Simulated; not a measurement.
# Nd2O2, PBE +U: a self-consistent calculation at fixed positions

Program: an electronic-structure code (development build), plane waves with its own PAW datasets. The cell is a known structure type with other elements put in, at an estimated volume. It was generated, and needn't be a real material.

## Input

Lengths are in Å, energies in eV and positions fractional. Keys for the starting density, mixing and convergence are left out.

```yaml
crystal:
  lattice:
    - [5.07519512, 2.53759756, 2.53759756]
    - [2.53759756, 5.07519512, 2.53759756]
    - [2.53759756, 2.53759756, 5.07519512]
  atoms:
    - { symbol: Nd, position: [0.0, 0.0, 0.0], spin: 4.0 }
    - { symbol: Nd, position: [0.5, 0.5, 0.5], spin: 4.0 }
    - { symbol: O, position: [0.25, 0.25, 0.25] }
    - { symbol: O, position: [0.75, 0.75, 0.75] }
kpoints:
  mp_grid: { grid: [6, 6, 6], shift: [0.5, 0.5, 0.5] }
magnetization:
  spin_polarized: true
scf:
  occupations: { method: fermi_dirac }
hamiltonian:
  pseudopotentials: { kind: paw }
  xc: pbe
  hubbard:
    projectors: all-electron-ortho-atomic
    sites: [{ species: Nd, l: f, u_eff: 2.96 }]
basis:
  ecutwfc: 420
```

## Result

- Free energy: -15802.0553 eV per cell, -3950.5138 eV per atom (its zero depends on the PAW datasets)
- Energy extrapolated to zero smearing: -15802.0099 eV per cell
- Valence electrons: 40
- k-points at the start of the run: 108 (the crystal's symmetry wasn't imposed)
- Spin: collinear
- Total spin moment of the cell: about 6.8 μB

Electrons near each atom are the smooth valence density's integral over a sphere (radii in Å: Nd 1.40, O 0.95). The spheres may overlap, only waves up to 11 Å⁻¹ are summed, and the values aren't ionic charges. The spin moments are the program's own, from other spheres that don't overlap.

| Atom | Electrons | Spin moment, μB |
|---|---|---|
| Nd 1 | 11.63 | 3.11 |
| Nd 2 | 11.63 | 3.11 |
| O 3 | 5.64 | -0.04 |
| O 4 | 5.64 | -0.04 |

Long-wave Fourier components of the smooth valence density, as its integral over the cell times exp(-iG·r), in electrons:

| h k l | d, Å | Re | Im |
|---|---|---|---|
| 0 1 1 | 2.930 | 3.93 | 0.00 |
| 1 0 1 | 2.930 | 3.93 | 0.00 |
| 2 2 2 | 2.930 | 3.93 | 0.00 |
| 1 1 0 | 2.930 | 3.93 | 0.00 |
| 1 2 1 | 2.538 | 18.3 | 0.00 |
| 2 1 1 | 2.538 | 18.3 | 0.00 |
| 1 1 2 | 2.538 | 18.3 | 0.00 |
| 1 -1 0 | 1.794 | 9.63 | 0.00 |
| 2 3 3 | 1.794 | 9.62 | 0.00 |
| 3 2 3 | 1.794 | 9.62 | 0.00 |
| 3 3 2 | 1.794 | 9.62 | 0.00 |
| 0 1 -1 | 1.794 | 9.63 | 0.00 |
| 1 0 -1 | 1.794 | 9.63 | 0.00 |
| 3 4 3 | 1.530 | -1.34 | 0.00 |

This state isn't known to be the ground state. An open f shell has many self-consistent states, and a run often ends in a higher one.
